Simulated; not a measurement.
# Cl2CoO6V, r2SCAN: a self-consistent calculation at fixed positions

Program: an electronic-structure code (development build), plane waves with its own PAW datasets. The cell is a known structure type with other elements put in, at an estimated volume. It was generated, and needn't be a real material.

## Input

Lengths are in Å, energies in eV and positions fractional. Keys for the starting density, mixing and convergence are left out.

```yaml
crystal:
  lattice:
    - [0.0, 3.806273, 3.806273]
    - [3.806273, 0.0, 3.806273]
    - [3.806273, 3.806273, 0.0]
  atoms:
    - { symbol: Cl, position: [0.25, 0.25, 0.25] }
    - { symbol: Cl, position: [0.75, 0.75, 0.75] }
    - { symbol: Co, position: [0.0, 0.0, 0.0] }
    - { symbol: O, position: [0.738, 0.262, 0.262] }
    - { symbol: O, position: [0.262, 0.738, 0.262] }
    - { symbol: O, position: [0.262, 0.738, 0.738] }
    - { symbol: O, position: [0.738, 0.262, 0.738] }
    - { symbol: O, position: [0.262, 0.262, 0.738] }
    - { symbol: O, position: [0.738, 0.738, 0.262] }
    - { symbol: V, position: [0.5, 0.5, 0.5] }
kpoints:
  mp_grid: { grid: [4, 4, 4], shift: [0.0, 0.0, 0.0] }
magnetization:
  spin_polarized: false
scf:
  occupations: { method: gaussian, width: 0.1121 }
  lower_state_search: "off"
hamiltonian:
  pseudopotentials: { kind: paw }
  xc: r2scan
basis:
  ecutwfc: 500
```

## Result

- Free energy: -13614.3634 eV per cell, -1361.4363 eV per atom (its zero depends on the PAW datasets)
- Energy extrapolated to zero smearing: -13614.3123 eV per cell
- Valence electrons: 80
- k-points at the start of the run: 8
- Spin: not polarised

Electrons near each atom are the smooth valence density's integral over a sphere (radii in Å: Cl 1.28, Co 1.39, O 0.95, V 1.40). The spheres may overlap, only waves up to 11 Å⁻¹ are summed, and the values aren't ionic charges.

| Atom | Electrons |
|---|---|
| Cl 1 | 5.85 |
| Cl 2 | 5.85 |
| Co 3 | 16.85 |
| O 4 | 5.55 |
| O 5 | 5.55 |
| O 6 | 5.55 |
| O 7 | 5.55 |
| O 8 | 5.55 |
| O 9 | 5.55 |
| V 10 | 14.60 |

Long-wave Fourier components of the smooth valence density, as its integral over the cell times exp(-iG·r), in electrons:

| h k l | d, Å | Re | Im |
|---|---|---|---|
| 0 0 1 | 4.395 | 1.86 | 0.00 |
| 0 1 0 | 4.395 | 1.86 | 0.00 |
| 1 0 0 | 4.395 | 1.86 | 0.00 |
| 1 1 1 | 4.395 | 1.86 | 0.00 |
| 0 1 1 | 3.806 | 24.1 | 0.00 |
| 1 0 1 | 3.806 | 24.1 | 0.00 |
| 1 1 0 | 3.806 | 24.1 | 0.00 |
| 0 1 -1 | 2.691 | 16.8 | 0.00 |
| 1 0 -1 | 2.691 | 16.8 | 0.00 |
| 1 1 2 | 2.691 | 16.8 | 0.00 |
| 1 2 1 | 2.691 | 16.8 | 0.00 |
| 1 -1 0 | 2.691 | 16.8 | 0.00 |
| 2 1 1 | 2.691 | 16.8 | 0.00 |
| 0 1 2 | 2.295 | 4.58 | 0.00 |

This state isn't known to be the ground state.
